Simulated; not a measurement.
# CeIr3B2Sc2Cl6, PBE: a self-consistent calculation at fixed positions

Program: an electronic-structure code (development build), plane waves with its own PAW datasets. The cell is a stack of two films. It was generated, and needn't be a real material.

## Input

Lengths are in Å, energies in eV and positions fractional. Keys for the starting density, mixing and convergence are left out.

```yaml
crystal:
  lattice:
    - [5.96564, 0.003776, -0.00398]
    - [-2.710904, -4.972473, -0.122762]
    - [-0.006104, 0.228461, 9.76782]
  atoms:
    - { symbol: Ce, position: [0.896348, 0.602792, 0.065703] }
    - { symbol: Ir, position: [0.887004, 0.108105, 0.191776] }
    - { symbol: Ir, position: [0.387809, 0.09437, 0.192534] }
    - { symbol: Ir, position: [0.386985, 0.59318, 0.197174] }
    - { symbol: B, position: [0.555864, 0.934136, 0.06662] }
    - { symbol: B, position: [0.217743, 0.249979, 0.066097] }
    - { symbol: Sc, position: [0.981646, 0.69589, 0.61533] }
    - { symbol: Sc, position: [0.889172, 0.146227, 0.83666] }
    - { symbol: Cl, position: [0.119613, 0.938431, 0.88464] }
    - { symbol: Cl, position: [0.290883, 0.006116, 0.441848] }
    - { symbol: Cl, position: [0.199681, 0.470431, 0.674667] }
    - { symbol: Cl, position: [0.767575, 0.919521, 0.571077] }
    - { symbol: Cl, position: [0.850234, 0.473479, 0.33636] }
    - { symbol: Cl, position: [0.691753, 0.383221, 0.776233] }
kpoints:
  mp_grid: { grid: [4, 4, 2], shift: [0.5, 0.5, 0.5] }
magnetization:
  spin_polarized: false
scf:
  occupations: { method: fermi_dirac }
  lower_state_search: "off"
hamiltonian:
  pseudopotentials: { kind: paw }
  xc: pbe
basis:
  ecutwfc: 420
```

## Result

- Free energy: -53451.1965 eV per cell, -3817.9426 eV per atom (its zero depends on the PAW datasets)
- Energy extrapolated to zero smearing: -53451.0029 eV per cell
- Valence electrons: 133
- k-points at the start of the run: 16
- Spin: not polarised

Electrons near each atom are the smooth valence density's integral over a sphere (radii in Å: Ce 1.40, Ir 1.40, B 1.15, Sc 1.40, Cl 1.28). The spheres may overlap, only waves up to 11 Å⁻¹ are summed, and the values aren't ionic charges.

| Atom | Electrons |
|---|---|
| Ce 1 | 9.37 |
| Ir 2 | 15.98 |
| Ir 3 | 16.11 |
| Ir 4 | 15.94 |
| B 5 | 2.95 |
| B 6 | 2.98 |
| Sc 7 | 9.77 |
| Sc 8 | 9.82 |
| Cl 9 | 6.44 |
| Cl 10 | 6.24 |
| Cl 11 | 6.33 |
| Cl 12 | 6.30 |
| Cl 13 | 6.24 |
| Cl 14 | 6.38 |

Long-wave Fourier components of the smooth valence density, as its integral over the cell times exp(-iG·r), in electrons:

| h k l | d, Å | Re | Im |
|---|---|---|---|
| 0 0 1 | 9.759 | 16.8 | -24.9 |
| 1 0 0 | 5.235 | 15.9 | 1.80 |
| 1 -1 0 | 4.991 | -3.62 | -1.09 |
| 0 1 0 | 4.966 | 9.11 | -4.99 |
| 0 0 2 | 4.880 | -28.2 | -30.1 |
| 1 0 -1 | 4.661 | 9.52 | -18.4 |
| 1 0 1 | 4.567 | -11.6 | 19.4 |
| 0 1 -1 | 4.516 | 8.58 | -3.60 |
| 1 -1 1 | 4.490 | 7.21 | 6.43 |
| 1 -1 -1 | 4.399 | -2.48 | 5.33 |
| 0 1 1 | 4.342 | -0.93 | -15.5 |
| 1 0 -2 | 3.614 | 11.6 | -1.68 |
| 0 1 -2 | 3.568 | -6.41 | 10.5 |
| 1 -1 2 | 3.534 | 9.39 | -17.0 |

This state isn't known to be the ground state.
